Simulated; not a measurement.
# CoW2B2, r2SCAN with spin-orbit coupling: a self-consistent calculation at fixed positions

Program: an electronic-structure code (development build), plane waves with its own PAW datasets. The cell is strained, with displaced atoms. It was generated, and needn't be a real material.

## Input

Lengths are in Å, energies in eV and positions fractional. Keys for the starting density, mixing and convergence are left out.

```yaml
crystal:
  lattice:
    - [-0.042384, 0.075644, 3.300358]
    - [3.365504, -2.201214, 1.548651]
    - [3.514461, 2.366421, -1.643039]
  atoms:
    - { symbol: Co, position: [0.94198, 0.95781, 0.018457], spin: 3, spin_axis: [0.77337, 0.52074, -0.36156] }
    - { symbol: W, position: [0.473791, 0.731598, 0.740045], spin: 1, spin_axis: [0.77337, 0.52074, -0.36156] }
    - { symbol: W, position: [0.447491, 0.322758, 0.322654], spin: 1, spin_axis: [0.77337, 0.52074, -0.36156] }
    - { symbol: B, position: [0.792676, 0.686516, 0.352635] }
    - { symbol: B, position: [0.187964, 0.345504, 0.679941] }
kpoints:
  mp_grid: { grid: [7, 5, 5], shift: [0.0, 0.0, 0.0] }
magnetization:
  noncollinear: true
  spin_orbit: true
scf:
  occupations: { method: fermi_dirac }
hamiltonian:
  pseudopotentials: { kind: paw_fr }
  xc: r2scan
basis:
  ecutwfc: 500
```

## Result

- Free energy: -26189.3868 eV per cell, -5237.8774 eV per atom (its zero depends on the PAW datasets)
- Energy extrapolated to zero smearing: -26189.3454 eV per cell
- Valence electrons: 51
- k-points at the start of the run: 175
- Spin: spinor wavefunctions
- Total spin moment of the cell: about (0.4, 0.3, -0.2) μB

Electrons near each atom are the smooth valence density's integral over a sphere (radii in Å: Co 1.39, W 1.40, B 1.15). The spheres may overlap, only waves up to 11 Å⁻¹ are summed, and the values aren't ionic charges. The spin moments are the program's own, under a smooth weight round each atom that overlaps its neighbours', so an atom can show some of a neighbour's spin and they needn't add up to the total.

| Atom | Electrons | Spin moment (x, y, z), μB |
|---|---|---|
| Co 1 | 17.65 | 0.42, 0.28, -0.20 |
| W 2 | 12.84 | 0.01, 0.01, 0.00 |
| W 3 | 12.84 | 0.01, 0.01, -0.01 |
| B 4 | 3.52 | 0.01, 0.01, -0.01 |
| B 5 | 3.51 | 0.01, 0.00, 0.00 |

Long-wave Fourier components of the smooth valence density, as its integral over the cell times exp(-iG·r), in electrons:

| h k l | d, Å | Re | Im |
|---|---|---|---|
| 0 0 1 | 3.931 | 7.32 | -0.49 |
| 0 1 0 | 3.760 | 6.59 | 4.75 |
| 0 1 1 | 3.436 | 3.17 | 6.59 |
| 1 0 -1 | 3.006 | 13.0 | 7.59 |
| 1 1 0 | 2.940 | 10.3 | 7.78 |
| 1 0 0 | 2.749 | -0.68 | 1.13 |
| 1 1 -1 | 2.628 | -1.76 | 4.74 |
| 0 1 -1 | 2.318 | 19.4 | 4.32 |
| 1 1 1 | 2.151 | 17.3 | 3.96 |
| 1 -1 -1 | 2.141 | 16.1 | 6.39 |
| 1 0 -2 | 2.140 | 15.1 | 10.3 |
| 0 1 2 | 2.094 | 14.4 | -2.75 |
| 1 2 0 | 2.039 | 13.8 | 6.80 |
| 0 2 1 | 2.016 | 13.2 | 1.07 |

This state isn't known to be the ground state.
